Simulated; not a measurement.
# Br4Be2ClRb, PBE: a self-consistent calculation at fixed positions

Program: an electronic-structure code (development build), plane waves with its own PAW datasets. The cell is a crystal's, with a point defect. It was generated, and needn't be a real material.

## Input

Lengths are in Å, energies in eV and positions fractional. Keys for the starting density, mixing and convergence are left out.

```yaml
crystal:
  lattice:
    - [4.880625, 2.888936, -0.007983]
    - [4.911191, -2.864028, -0.040419]
    - [0.168067, -0.083905, -7.385483]
  atoms:
    - { symbol: Br, position: [0.315695, 0.320531, 0.191451] }
    - { symbol: Br, position: [0.57738, 0.920133, 0.490667] }
    - { symbol: Be, position: [0.723847, 0.598654, 0.585] }
    - { symbol: Br, position: [0.658993, 0.669647, 0.822553] }
    - { symbol: Br, position: [0.030539, 0.362484, 0.53737] }
    - { symbol: Be, position: [0.36563, 0.269922, 0.43078] }
    - { symbol: Cl, position: [0.472919, 0.475484, 0.515187] }
    - { symbol: Rb, position: [0.002913, 0.983661, 0.007375] }
kpoints:
  mp_grid: { grid: [4, 4, 3], shift: [0.5, 0.0, 0.5] }
magnetization:
  spin_polarized: true
scf:
  occupations: { method: fermi_dirac }
hamiltonian:
  pseudopotentials: { kind: paw }
  xc: pbe
total_charge: 1
basis:
  ecutwfc: 420
```

## Result

- Free energy: -15667.3692 eV per cell, -1958.4211 eV per atom (its zero depends on the PAW datasets)
- Energy extrapolated to zero smearing: -15667.2831 eV per cell
- Valence electrons: 47
- k-points at the start of the run: 24
- Spin: collinear
- Total spin moment of the cell: about 0.5 μB

Electrons near each atom are the smooth valence density's integral over a sphere (radii in Å: Br 1.40, Be 1.31, Cl 1.28, Rb 1.40). The spheres may overlap, only waves up to 11 Å⁻¹ are summed, and the values aren't ionic charges. The spin moments are the program's own, from other spheres that don't overlap.

| Atom | Electrons | Spin moment, μB |
|---|---|---|
| Br 1 | 6.27 | 0.04 |
| Br 2 | 6.58 | 0.05 |
| Be 3 | 4.90 | 0.00 |
| Br 4 | 6.26 | 0.06 |
| Br 5 | 6.63 | 0.01 |
| Be 6 | 4.80 | 0.00 |
| Cl 7 | 6.53 | 0.01 |
| Rb 8 | 7.42 | 0.00 |

Long-wave Fourier components of the smooth valence density, as its integral over the cell times exp(-iG·r), in electrons:

| h k l | d, Å | Re | Im |
|---|---|---|---|
| 0 0 1 | 7.384 | -8.46 | 1.21 |
| 0 1 0 | 4.964 | -3.73 | -2.29 |
| 1 0 0 | 4.954 | -4.23 | 0.23 |
| 1 1 0 | 4.894 | -4.44 | -1.71 |
| 0 1 1 | 4.176 | 1.73 | 1.01 |
| 1 1 1 | 4.132 | 15.7 | 1.75 |
| 1 0 -1 | 4.115 | 16.7 | -0.76 |
| 1 0 1 | 4.113 | 1.65 | -0.27 |
| 0 1 -1 | 4.066 | 15.4 | 5.21 |
| 1 1 -1 | 4.029 | -0.10 | 0.70 |
| 0 0 2 | 3.692 | 12.6 | -2.30 |
| 0 1 2 | 3.004 | -1.05 | 1.04 |
| 1 1 2 | 2.987 | 6.34 | -0.40 |
| 1 0 -2 | 2.961 | 5.41 | 2.64 |

This state isn't known to be the ground state.
